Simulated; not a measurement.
# Ba4Be8, PBE with spin-orbit coupling: a self-consistent calculation at fixed positions

Program: an electronic-structure code (development build), plane waves with its own PAW datasets. The cell is a known structure type with other elements put in, at an estimated volume. It was generated, and needn't be a real material.

## Input

Lengths are in Å, energies in eV and positions fractional. Keys for the starting density, mixing and convergence are left out.

```yaml
crystal:
  lattice:
    - [6.824112, 0.0, 0.0]
    - [0.0, 4.089965, 0.0]
    - [0.0, 0.0, 8.185373]
  atoms:
    - { symbol: Ba, position: [0.2491, 0.25, 0.1179] }
    - { symbol: Ba, position: [0.2509, 0.75, 0.6179] }
    - { symbol: Ba, position: [0.7491, 0.25, 0.3821] }
    - { symbol: Ba, position: [0.7509, 0.75, 0.8821] }
    - { symbol: Be, position: [0.1431, 0.25, 0.4299] }
    - { symbol: Be, position: [0.3569, 0.75, 0.9299] }
    - { symbol: Be, position: [0.6431, 0.25, 0.0701] }
    - { symbol: Be, position: [0.8569, 0.75, 0.5701] }
    - { symbol: Be, position: [0.0287, 0.25, 0.8293] }
    - { symbol: Be, position: [0.4713, 0.75, 0.3293] }
    - { symbol: Be, position: [0.5287, 0.25, 0.6707] }
    - { symbol: Be, position: [0.9713, 0.75, 0.1707] }
kpoints:
  mp_grid: { grid: [3, 5, 3], shift: [0.5, 0.0, 0.0] }
magnetization:
  noncollinear: true
  spin_orbit: true
scf:
  occupations: { method: gaussian, width: 0.115 }
hamiltonian:
  pseudopotentials: { kind: paw_fr }
  xc: pbe
basis:
  ecutwfc: 420
```

## Result

- Free energy: -24539.4745 eV per cell, -2044.9562 eV per atom (its zero depends on the PAW datasets)
- Energy extrapolated to zero smearing: -24539.4433 eV per cell
- Valence electrons: 56
- k-points at the start of the run: 12
- Spin: spinor wavefunctions, with every site's spin moment under 0.01 μB

Electrons near each atom are the smooth valence density's integral over a sphere (radii in Å: Ba 1.40, Be 1.31). The spheres may overlap, only waves up to 11 Å⁻¹ are summed, and the values aren't ionic charges.

| Atom | Electrons |
|---|---|
| Ba 1 | 7.66 |
| Ba 2 | 7.66 |
| Ba 3 | 7.66 |
| Ba 4 | 7.66 |
| Be 5 | 1.65 |
| Be 6 | 1.65 |
| Be 7 | 1.65 |
| Be 8 | 1.65 |
| Be 9 | 1.47 |
| Be 10 | 1.47 |
| Be 11 | 1.47 |
| Be 12 | 1.47 |

Long-wave Fourier components of the smooth valence density, as its integral over the cell times exp(-iG·r), in electrons:

| h k l | d, Å | Re | Im |
|---|---|---|---|
| 1 0 1 | 5.242 | -0.42 | 0.00 |
| 1 0 -1 | 5.242 | -0.42 | 0.00 |
| 0 0 2 | 4.093 | 2.57 | 0.00 |
| 0 1 1 | 3.659 | -11.2 | 0.00 |
| 0 1 -1 | 3.659 | 11.2 | 0.00 |
| 1 0 2 | 3.510 | -15.2 | 0.00 |
| 1 0 -2 | 3.510 | 15.2 | 0.00 |
| 2 0 0 | 3.412 | -15.0 | 0.00 |
| 1 1 1 | 3.224 | -9.85 | 0.00 |
| 1 1 -1 | 3.224 | -9.85 | 0.00 |
| 1 -1 1 | 3.224 | 9.85 | 0.00 |
| 1 -1 -1 | 3.224 | 9.85 | 0.00 |
| 2 0 1 | 3.149 | -0.43 | 0.00 |
| 2 0 -1 | 3.149 | 0.43 | 0.00 |

This state isn't known to be the ground state.
